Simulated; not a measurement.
# Mg4Sn4Lu4, r2SCAN: a self-consistent calculation at fixed positions

Program: an electronic-structure code (development build), plane waves with its own PAW datasets. The cell is a known structure type with other elements put in, at an estimated volume. It was generated, and needn't be a real material.

## Input

Lengths are in Å, energies in eV and positions fractional. Keys for the starting density, mixing and convergence are left out.

```yaml
crystal:
  lattice:
    - [8.008866, 0.0, 0.0]
    - [0.0, 4.817068, 0.0]
    - [0.0, 0.0, 8.566941]
  atoms:
    - { symbol: Mg, position: [0.644, 0.25, 0.066] }
    - { symbol: Mg, position: [0.856, 0.75, 0.566] }
    - { symbol: Mg, position: [0.144, 0.25, 0.434] }
    - { symbol: Mg, position: [0.356, 0.75, 0.934] }
    - { symbol: Sn, position: [0.278, 0.25, 0.108] }
    - { symbol: Sn, position: [0.222, 0.75, 0.608] }
    - { symbol: Sn, position: [0.778, 0.25, 0.392] }
    - { symbol: Sn, position: [0.722, 0.75, 0.892] }
    - { symbol: Lu, position: [0.511, 0.25, 0.688] }
    - { symbol: Lu, position: [0.989, 0.75, 0.188] }
    - { symbol: Lu, position: [0.011, 0.25, 0.812] }
    - { symbol: Lu, position: [0.489, 0.75, 0.312] }
kpoints:
  mp_grid: { grid: [3, 4, 2], shift: [0.0, 0.0, 0.0] }
magnetization:
  spin_polarized: false
scf:
  occupations: { method: fermi_dirac }
  lower_state_search: "off"
hamiltonian:
  pseudopotentials: { kind: paw }
  xc: r2scan
basis:
  ecutwfc: 500
```

## Result

- Free energy: -90839.4317 eV per cell, -7569.9526 eV per atom (its zero depends on the PAW datasets)
- Energy extrapolated to zero smearing: -90839.3030 eV per cell
- Valence electrons: 196
- k-points at the start of the run: 12
- Spin: not polarised

Electrons near each atom are the smooth valence density's integral over a sphere (radii in Å: Mg 1.40, Sn 1.40, Lu 1.40). The spheres may overlap, only waves up to 11 Å⁻¹ are summed, and the values aren't ionic charges.

| Atom | Electrons |
|---|---|
| Mg 1 | 8.89 |
| Mg 2 | 8.89 |
| Mg 3 | 8.89 |
| Mg 4 | 8.89 |
| Sn 5 | 12.30 |
| Sn 6 | 12.30 |
| Sn 7 | 12.30 |
| Sn 8 | 12.30 |
| Lu 9 | 22.63 |
| Lu 10 | 22.63 |
| Lu 11 | 22.63 |
| Lu 12 | 22.63 |

Long-wave Fourier components of the smooth valence density, as its integral over the cell times exp(-iG·r), in electrons:

| h k l | d, Å | Re | Im |
|---|---|---|---|
| 1 0 1 | 5.851 | 6.97 | 0.00 |
| 1 0 -1 | 5.851 | 6.97 | 0.00 |
| 0 0 2 | 4.284 | -26.5 | 0.00 |
| 0 1 1 | 4.199 | 35.0 | 0.00 |
| 0 1 -1 | 4.199 | -35.0 | 0.00 |
| 2 0 0 | 4.004 | 32.3 | 0.00 |
| 1 0 2 | 3.777 | -15.8 | 0.00 |
| 1 0 -2 | 3.777 | 15.8 | 0.00 |
| 1 1 1 | 3.719 | -9.41 | 0.00 |
| 1 1 -1 | 3.719 | -9.41 | 0.00 |
| 1 -1 1 | 3.719 | 9.41 | 0.00 |
| 1 -1 -1 | 3.719 | 9.41 | 0.00 |
| 2 0 1 | 3.628 | 5.87 | 0.00 |
| 2 0 -1 | 3.628 | -5.87 | 0.00 |

This state isn't known to be the ground state.
